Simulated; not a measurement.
# La2Ge2Mg2, a composed functional: a self-consistent calculation at fixed positions

Program: an electronic-structure code (development build), plane waves with its own PAW datasets. The cell is a known structure type with other elements put in, at an estimated volume, with no exact symmetry. It was generated, and needn't be a real material.

## Input

Lengths are in Å, energies in eV and positions fractional. Keys for the starting density, mixing and convergence are left out.

```yaml
crystal:
  lattice:
    - [4.53241141, 0.00555256, 0.0025284]
    - [0.00555256, 4.40012554, -0.01345406]
    - [0.00417236, -0.02220431, 7.23364268]
  atoms:
    - { symbol: La, position: [0.751335, 0.244228, 0.497142] }
    - { symbol: La, position: [0.252939, 0.767044, 0.484776] }
    - { symbol: Ge, position: [0.232284, 0.267706, 0.760928] }
    - { symbol: Ge, position: [0.775831, 0.733506, 0.240866] }
    - { symbol: Mg, position: [0.295355, 0.265787, 0.183062] }
    - { symbol: Mg, position: [0.773941, 0.757431, 0.859558] }
kpoints:
  mp_grid: { grid: [4, 4, 3], shift: [0.5, 0.5, 0.0] }
magnetization:
  spin_polarized: false
scf:
  occupations: { method: fermi_dirac, width: 0.0516 }
  lower_state_search: "off"
hamiltonian:
  pseudopotentials: { kind: paw }
  xc:
    exchange: { pbe: { weight: 1.0, kappa: 1.001, mu: 0.1479 } }
    correlation: { pbe: { weight: 1.0, beta: 0.0826 } }
basis:
  ecutwfc: 420
```

## Result

- Free energy: -24685.2474 eV per cell, -4114.2079 eV per atom (its zero depends on the PAW datasets)
- Energy extrapolated to zero smearing: -24685.2269 eV per cell
- Valence electrons: 70
- k-points at the start of the run: 24
- Spin: not polarised

Electrons near each atom are the smooth valence density's integral over a sphere (radii in Å: La 1.40, Ge 1.40, Mg 1.40). The spheres may overlap, only waves up to 11 Å⁻¹ are summed, and the values aren't ionic charges.

| Atom | Electrons |
|---|---|
| La 1 | 8.53 |
| La 2 | 8.56 |
| Ge 3 | 12.93 |
| Ge 4 | 13.09 |
| Mg 5 | 8.88 |
| Mg 6 | 8.76 |

Long-wave Fourier components of the smooth valence density, as its integral over the cell times exp(-iG·r), in electrons:

| h k l | d, Å | Re | Im |
|---|---|---|---|
| 0 0 1 | 7.234 | -6.85 | -2.35 |
| 1 0 0 | 4.532 | 2.05 | 0.15 |
| 0 1 0 | 4.400 | -1.97 | -0.01 |
| 1 0 1 | 3.843 | 8.61 | 4.10 |
| 1 0 -1 | 3.839 | -8.42 | -0.66 |
| 0 1 -1 | 3.769 | -10.1 | 0.89 |
| 0 1 1 | 3.749 | 7.99 | 2.57 |
| 0 0 2 | 3.617 | -17.3 | 3.31 |
| 1 1 0 | 3.161 | -25.0 | 4.29 |
| 1 -1 0 | 3.153 | 24.9 | -2.70 |
| 1 1 -1 | 2.900 | -17.3 | 2.07 |
| 1 -1 1 | 2.896 | 10.4 | -1.23 |
| 1 1 1 | 2.893 | -13.5 | 2.52 |
| 1 -1 -1 | 2.885 | 20.7 | -0.38 |

This state isn't known to be the ground state.
